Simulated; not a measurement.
# I6Rb2Pt, PBE with spin-orbit coupling: a self-consistent calculation at fixed positions

Program: an electronic-structure code (development build), plane waves with its own PAW datasets. The cell is a known structure type with other elements put in, then strained and with its atoms displaced. It was generated, and needn't be a real material.

## Input

Lengths are in Å, energies in eV and positions fractional. Keys for the starting density, mixing and convergence are left out.

```yaml
crystal:
  lattice:
    - [0.000692, 5.736364, 5.699698]
    - [5.798979, -0.027238, 5.727627]
    - [5.803299, 5.768613, -0.031557]
  atoms:
    - { symbol: I, position: [0.773626, 0.238392, 0.230648] }
    - { symbol: I, position: [0.228458, 0.770633, 0.244825] }
    - { symbol: I, position: [0.236641, 0.761042, 0.764106] }
    - { symbol: I, position: [0.767623, 0.252081, 0.755376] }
    - { symbol: I, position: [0.248094, 0.217474, 0.754114] }
    - { symbol: I, position: [0.765852, 0.760852, 0.251109] }
    - { symbol: Rb, position: [0.25115, 0.254099, 0.251971] }
    - { symbol: Rb, position: [0.7477, 0.751654, 0.753201] }
    - { symbol: Pt, position: [0.989555, 0.994311, 0.002366] }
kpoints:
  mp_grid: { grid: [3, 3, 3], shift: [0.5, 0.0, 0.0] }
magnetization:
  noncollinear: true
  spin_orbit: true
scf:
  occupations: { method: fermi_dirac, width: 0.0781 }
hamiltonian:
  pseudopotentials: { kind: paw_fr }
  xc: pbe
basis:
  ecutwfc: 420
```

## Result

- Free energy: -64196.0217 eV per cell, -7132.8913 eV per atom (its zero depends on the PAW datasets)
- Energy extrapolated to zero smearing: -64196.0175 eV per cell
- Valence electrons: 138
- k-points at the start of the run: 14
- Spin: spinor wavefunctions, with every site's spin moment under 0.01 μB

Electrons near each atom are the smooth valence density's integral over a sphere (radii in Å: I 1.40, Rb 1.40, Pt 1.40). The spheres may overlap, only waves up to 11 Å⁻¹ are summed, and the values aren't ionic charges.

| Atom | Electrons |
|---|---|
| I 1 | 15.07 |
| I 2 | 15.06 |
| I 3 | 15.07 |
| I 4 | 15.08 |
| I 5 | 15.07 |
| I 6 | 15.10 |
| Rb 7 | 7.43 |
| Rb 8 | 7.43 |
| Pt 9 | 16.88 |

Long-wave Fourier components of the smooth valence density, as the integral over the cell of the density times exp(-iG·r), in electrons:

| h k l | d, Å | Re | Im |
|---|---|---|---|
| 0 0 1 | 6.684 | 20.6 | -0.18 |
| 0 1 0 | 6.677 | 23.9 | 0.72 |
| 1 1 1 | 6.635 | 26.4 | 1.19 |
| 1 0 0 | 6.633 | 24.7 | 0.88 |
| 0 1 1 | 5.801 | 30.7 | -0.32 |
| 1 0 1 | 5.766 | 30.8 | -1.57 |
| 1 1 0 | 5.729 | 30.8 | -1.51 |
| 1 1 2 | 4.091 | -0.48 | 1.68 |
| 1 -1 0 | 4.088 | 0.05 | -3.36 |
| 0 1 -1 | 4.085 | -0.20 | -0.03 |
| 1 0 -1 | 4.077 | -0.13 | 3.52 |
| 1 2 1 | 4.075 | 0.54 | -3.67 |
| 2 1 1 | 4.043 | 0.45 | 2.62 |
| 0 1 2 | 3.497 | 3.43 | -0.27 |

This state isn't known to be the ground state.
